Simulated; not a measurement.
# Bi2O6Na2K3I3, r2SCAN: a self-consistent calculation at fixed positions

Program: an electronic-structure code (development build), plane waves with its own PAW datasets. The cell is a stack of two films. It was generated, and needn't be a real material.

## Input

Lengths are in Å, energies in eV and positions fractional. Keys for the starting density, mixing and convergence are left out.

```yaml
crystal:
  lattice:
    - [5.352666, -0.004085, -0.028653]
    - [2.672792, 4.460164, 0.092686]
    - [-0.094742, 0.408574, 17.510497]
  atoms:
    - { symbol: Bi, position: [0.704819, 0.208625, 0.119269] }
    - { symbol: Bi, position: [0.033302, 0.546021, 0.101842] }
    - { symbol: O, position: [0.978466, 0.888209, 0.038233] }
    - { symbol: O, position: [0.736403, 0.488809, 0.036677] }
    - { symbol: O, position: [0.391143, 0.245441, 0.03641] }
    - { symbol: O, position: [0.756095, 0.859751, 0.189661] }
    - { symbol: O, position: [0.998587, 0.268622, 0.188059] }
    - { symbol: O, position: [0.35061, 0.503585, 0.189802] }
    - { symbol: Na, position: [0.373006, 0.872241, 0.261323] }
    - { symbol: Na, position: [0.035507, 0.54106, 0.301117] }
    - { symbol: K, position: [0.284913, 0.511843, 0.530229] }
    - { symbol: K, position: [0.612653, 0.849805, 0.739876] }
    - { symbol: K, position: [0.945418, 0.186207, 0.945262] }
    - { symbol: I, position: [0.6087, 0.849279, 0.428206] }
    - { symbol: I, position: [0.958594, 0.178086, 0.634106] }
    - { symbol: I, position: [0.286317, 0.51331, 0.842393] }
kpoints:
  mp_grid: { grid: [4, 4, 1], shift: [0.0, 0.5, 0.5] }
magnetization:
  spin_polarized: false
scf:
  occupations: { method: fermi_dirac, width: 0.0325 }
  lower_state_search: "off"
hamiltonian:
  pseudopotentials: { kind: paw }
  xc: r2scan
basis:
  ecutwfc: 500
```

## Result

- Free energy: -58425.2298 eV per cell, -3651.5769 eV per atom (its zero depends on the PAW datasets)
- Energy extrapolated to zero smearing: -58425.2298 eV per cell
- Valence electrons: 162
- k-points at the start of the run: 8
- Spin: not polarised

Electrons near each atom are the smooth valence density's integral over a sphere (radii in Å: Bi 1.40, O 0.95, Na 1.40, K 1.40, I 1.40). The spheres may overlap, only waves up to 11 Å⁻¹ are summed, and the values aren't ionic charges.

| Atom | Electrons |
|---|---|
| Bi 1 | 13.17 |
| Bi 2 | 13.23 |
| O 3 | 5.76 |
| O 4 | 5.71 |
| O 5 | 5.61 |
| O 6 | 5.69 |
| O 7 | 5.69 |
| O 8 | 5.65 |
| Na 9 | 8.30 |
| Na 10 | 8.21 |
| K 11 | 7.82 |
| K 12 | 7.81 |
| K 13 | 8.09 |
| I 14 | 15.14 |
| I 15 | 15.14 |
| I 16 | 15.14 |

Long-wave Fourier components of the smooth valence density, as its integral over the cell times exp(-iG·r), in electrons:

| h k l | d, Å | Re | Im |
|---|---|---|---|
| 0 0 1 | 17.495 | 25.3 | -24.1 |
| 0 0 2 | 8.748 | 0.18 | -28.0 |
| 0 0 3 | 5.832 | -12.8 | -12.4 |
| 1 0 0 | 4.591 | 12.0 | 3.68 |
| 1 1 0 | 4.587 | -7.17 | 10.8 |
| 1 0 -1 | 4.478 | 3.95 | 0.55 |
| 0 1 0 | 4.458 | -12.9 | -3.55 |
| 1 1 1 | 4.453 | 15.3 | 34.5 |
| 1 1 -1 | 4.420 | 9.42 | -0.43 |
| 1 0 1 | 4.405 | 20.7 | 0.88 |
| 0 0 4 | 4.374 | -11.8 | -3.42 |
| 0 1 1 | 4.370 | -5.58 | -14.4 |
| 0 1 -1 | 4.272 | -25.1 | -17.8 |
| 1 0 -2 | 4.123 | -13.7 | 32.4 |

This state isn't known to be the ground state.
